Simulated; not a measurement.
# Ge2Zn2P4, LDA with spin-orbit coupling: a self-consistent calculation at fixed positions

Program: an electronic-structure code (development build), plane waves with its own PAW datasets. The cell is strained, with displaced atoms. It was generated, and needn't be a real material.

## Input

Lengths are in Å, energies in eV and positions fractional. Keys for the starting density, mixing and convergence are left out.

```yaml
crystal:
  lattice:
    - [0.030348, 5.543735, 0.075875]
    - [5.568357, 0.030348, 0.077903]
    - [2.722592, 2.712279, -5.451541]
  atoms:
    - { symbol: Ge, position: [0.503963, 0.4931, 0.01] }
    - { symbol: Ge, position: [0.248246, 0.758577, 0.504573] }
    - { symbol: Zn, position: [0.004254, 0.008824, 0.998388] }
    - { symbol: Zn, position: [0.754029, 0.256552, 0.498683] }
    - { symbol: P, position: [0.365695, 0.388946, 0.749878] }
    - { symbol: P, position: [0.609243, 0.125035, 0.248277] }
    - { symbol: P, position: [0.883678, 0.861759, 0.743182] }
    - { symbol: P, position: [0.130713, 0.615289, 0.259561] }
kpoints:
  mp_grid: { grid: [4, 4, 3], shift: [0.5, 0.5, 0.0] }
magnetization:
  noncollinear: true
  spin_orbit: true
scf:
  occupations: { method: fermi_dirac, width: 0.0617 }
hamiltonian:
  pseudopotentials: { kind: paw_fr }
  xc: lda
basis:
  ecutwfc: 420
```

## Result

- Free energy: -17829.1297 eV per cell, -2228.6412 eV per atom (its zero depends on the PAW datasets)
- Energy extrapolated to zero smearing: -17829.1297 eV per cell
- Valence electrons: 72
- k-points at the start of the run: 24
- Spin: spinor wavefunctions, with every site's spin moment under 0.01 μB

Electrons near each atom are the smooth valence density's integral over a sphere (radii in Å: Ge 1.40, Zn 1.40, P 1.39). The spheres may overlap, only waves up to 11 Å⁻¹ are summed, and the values aren't ionic charges.

| Atom | Electrons |
|---|---|
| Ge 1 | 13.10 |
| Ge 2 | 13.20 |
| Zn 3 | 11.33 |
| Zn 4 | 11.34 |
| P 5 | 4.52 |
| P 6 | 4.58 |
| P 7 | 4.56 |
| P 8 | 4.52 |

Long-wave Fourier components of the smooth valence density, as its integral over the cell times exp(-iG·r), in electrons:

| h k l | d, Å | Re | Im |
|---|---|---|---|
| 0 0 1 | 5.525 | -0.36 | -0.38 |
| 0 1 0 | 5.028 | -1.89 | 0.72 |
| 1 0 0 | 5.008 | -1.19 | -2.14 |
| 0 1 1 | 4.917 | -2.65 | -2.27 |
| 1 0 1 | 4.901 | -1.77 | 3.05 |
| 1 1 1 | 3.948 | 0.00 | 0.25 |
| 1 -1 0 | 3.907 | -0.04 | -1.31 |
| 1 1 0 | 3.273 | 37.5 | 6.97 |
| 1 -1 1 | 3.191 | 37.2 | 7.63 |
| 1 -1 -1 | 3.190 | 37.3 | -6.92 |
| 1 1 2 | 3.155 | 37.2 | -10.8 |
| 0 1 -1 | 3.112 | -0.60 | -2.79 |
| 1 0 -1 | 3.107 | -1.99 | 0.20 |
| 0 1 2 | 3.034 | -0.03 | 1.19 |

This state isn't known to be the ground state.
